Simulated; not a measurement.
# Cl12Ru4, PBE: a self-consistent calculation at fixed positions

Program: an electronic-structure code (development build), plane waves with its own PAW datasets. The cell is strained, with displaced atoms. It was generated, and needn't be a real material.

## Input

Lengths are in Å, energies in eV and positions fractional. Keys for the starting density, mixing and convergence are left out.

```yaml
crystal:
  lattice:
    - [10.406166, -0.02364, 0.051149]
    - [-0.012593, 5.561923, -0.003505]
    - [0.029531, -0.003799, 6.023184]
  atoms:
    - { symbol: Cl, position: [0.609043, 0.267218, 0.612849] }
    - { symbol: Cl, position: [0.907801, 0.234605, 0.612921] }
    - { symbol: Cl, position: [0.103995, 0.721689, 0.389414] }
    - { symbol: Cl, position: [0.40844, 0.742407, 0.429892] }
    - { symbol: Ru, position: [0.249917, 0.006857, 0.242196] }
    - { symbol: Ru, position: [0.257373, 0.497236, 0.301828] }
    - { symbol: Ru, position: [0.750828, 0.99284, 0.738682] }
    - { symbol: Ru, position: [0.748024, 0.555304, 0.735418] }
    - { symbol: Cl, position: [0.392043, 0.245417, 0.094807] }
    - { symbol: Cl, position: [0.080756, 0.235543, 0.11729] }
    - { symbol: Cl, position: [0.901499, 0.774864, 0.896989] }
    - { symbol: Cl, position: [0.596389, 0.730148, 0.91263] }
    - { symbol: Cl, position: [0.244616, 0.248884, 0.57195] }
    - { symbol: Cl, position: [0.76712, 0.781126, 0.461545] }
    - { symbol: Cl, position: [0.221719, 0.74857, 0.951944] }
    - { symbol: Cl, position: [0.74957, 0.240926, 0.009549] }
kpoints:
  mp_grid: { grid: [2, 3, 3], shift: [0.0, 0.0, 0.5] }
magnetization:
  spin_polarized: false
scf:
  occupations: { method: fermi_dirac }
  lower_state_search: "off"
hamiltonian:
  pseudopotentials: { kind: paw }
  xc: pbe
basis:
  ecutwfc: 420
```

## Result

- Free energy: -36472.7131 eV per cell, -2279.5446 eV per atom (its zero depends on the PAW datasets)
- Energy extrapolated to zero smearing: -36472.5852 eV per cell
- Valence electrons: 148
- k-points at the start of the run: 10
- Spin: not polarised

Electrons near each atom are the smooth valence density's integral over a sphere (radii in Å: Cl 1.28, Ru 1.40). The spheres may overlap, only waves up to 11 Å⁻¹ are summed, and the values aren't ionic charges.

| Atom | Electrons |
|---|---|
| Cl 1 | 6.39 |
| Cl 2 | 6.30 |
| Cl 3 | 6.48 |
| Cl 4 | 6.30 |
| Ru 5 | 15.50 |
| Ru 6 | 15.73 |
| Ru 7 | 16.23 |
| Ru 8 | 15.96 |
| Cl 9 | 6.41 |
| Cl 10 | 6.23 |
| Cl 11 | 6.42 |
| Cl 12 | 6.40 |
| Cl 13 | 6.39 |
| Cl 14 | 6.76 |
| Cl 15 | 6.27 |
| Cl 16 | 6.45 |

Long-wave Fourier components of the smooth valence density, as the integral over the cell of the density times exp(-iG·r), in electrons:

| h k l | d, Å | Re | Im |
|---|---|---|---|
| 1 0 0 | 10.406 | 1.97 | 0.45 |
| 0 0 1 | 6.023 | -5.29 | 3.95 |
| 0 1 0 | 5.562 | 1.74 | 4.13 |
| 1 0 1 | 5.235 | -60.7 | 1.71 |
| 2 0 0 | 5.203 | -59.5 | -0.04 |
| 1 0 -1 | 5.191 | 61.9 | 2.47 |
| 1 -1 0 | 4.914 | 8.16 | 2.45 |
| 1 1 0 | 4.896 | -2.51 | 2.57 |
| 0 1 -1 | 4.089 | 9.14 | -1.48 |
| 0 1 1 | 4.084 | 1.44 | -0.95 |
| 2 0 1 | 3.957 | 5.87 | -4.94 |
| 2 0 -1 | 3.918 | 4.62 | 0.66 |
| 1 -1 1 | 3.818 | -1.32 | -2.65 |
| 2 -1 0 | 3.808 | -2.61 | 5.31 |

This state isn't known to be the ground state.
